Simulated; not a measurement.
# V, PBE: a self-consistent calculation at fixed positions

Program: an electronic-structure code (development build), plane waves with its own PAW datasets. The system is an isolated atom, molecule or cluster in a periodic box.

## Input

Lengths are in Å, energies in eV and positions fractional. Keys for the starting density, mixing and convergence are left out.

```yaml
crystal:
  lattice:
    - [6.228819, 0.0, 0.0]
    - [0.0, 6.464433, 0.0]
    - [0.0, 0.0, 8.348086]
  atoms:
    - { symbol: V, position: [0.631275, 0.299879, 0.598298] }
kpoints:
  mp_grid: { grid: [1, 1, 1], shift: [0.0, 0.0, 0.0] }
magnetization:
  spin_polarized: false
scf:
  occupations: { method: fermi_dirac }
  lower_state_search: "off"
hamiltonian:
  pseudopotentials: { kind: paw }
  xc: pbe
basis:
  ecutwfc: 420
```

## Result

- Free energy: -2905.1607 eV per cell, -2905.1607 eV per atom (its zero depends on the PAW datasets)
- Energy extrapolated to zero smearing: -2904.8085 eV per cell
- Valence electrons: 13
- k-points at the start of the run: 1
- Spin: not polarised

Electrons near each atom are the smooth valence density's integral over a sphere (radii in Å: V 1.40). The spheres may overlap, only waves up to 11 Å⁻¹ are summed, and the values aren't ionic charges.

| Atom | Electrons |
|---|---|
| V 1 | 11.39 |

Long-wave Fourier components of the smooth valence density, as its integral over the cell times exp(-iG·r), in electrons:

| h k l | d, Å | Re | Im |
|---|---|---|---|
| 0 0 1 | 8.348 | -9.77 | 6.94 |
| 0 1 0 | 6.464 | -3.50 | -10.8 |
| 1 0 0 | 6.229 | -7.61 | 8.23 |
| 0 1 1 | 5.111 | 8.54 | 6.36 |
| 0 1 -1 | 5.111 | -3.19 | 10.2 |
| 1 0 1 | 4.992 | 1.35 | -10.5 |
| 1 0 -1 | 4.992 | 10.3 | -2.17 |
| 1 1 0 | 4.485 | 9.18 | 4.24 |
| 1 -1 0 | 4.485 | -4.95 | -8.82 |
| 0 0 2 | 4.174 | 3.28 | -9.39 |
| 1 1 1 | 3.951 | -9.44 | 1.77 |
| 1 1 -1 | 3.951 | -4.78 | -8.33 |
| 1 -1 1 | 3.951 | 8.69 | 4.11 |
| 1 -1 -1 | 3.951 | -1.02 | 9.55 |

This state isn't known to be the ground state.
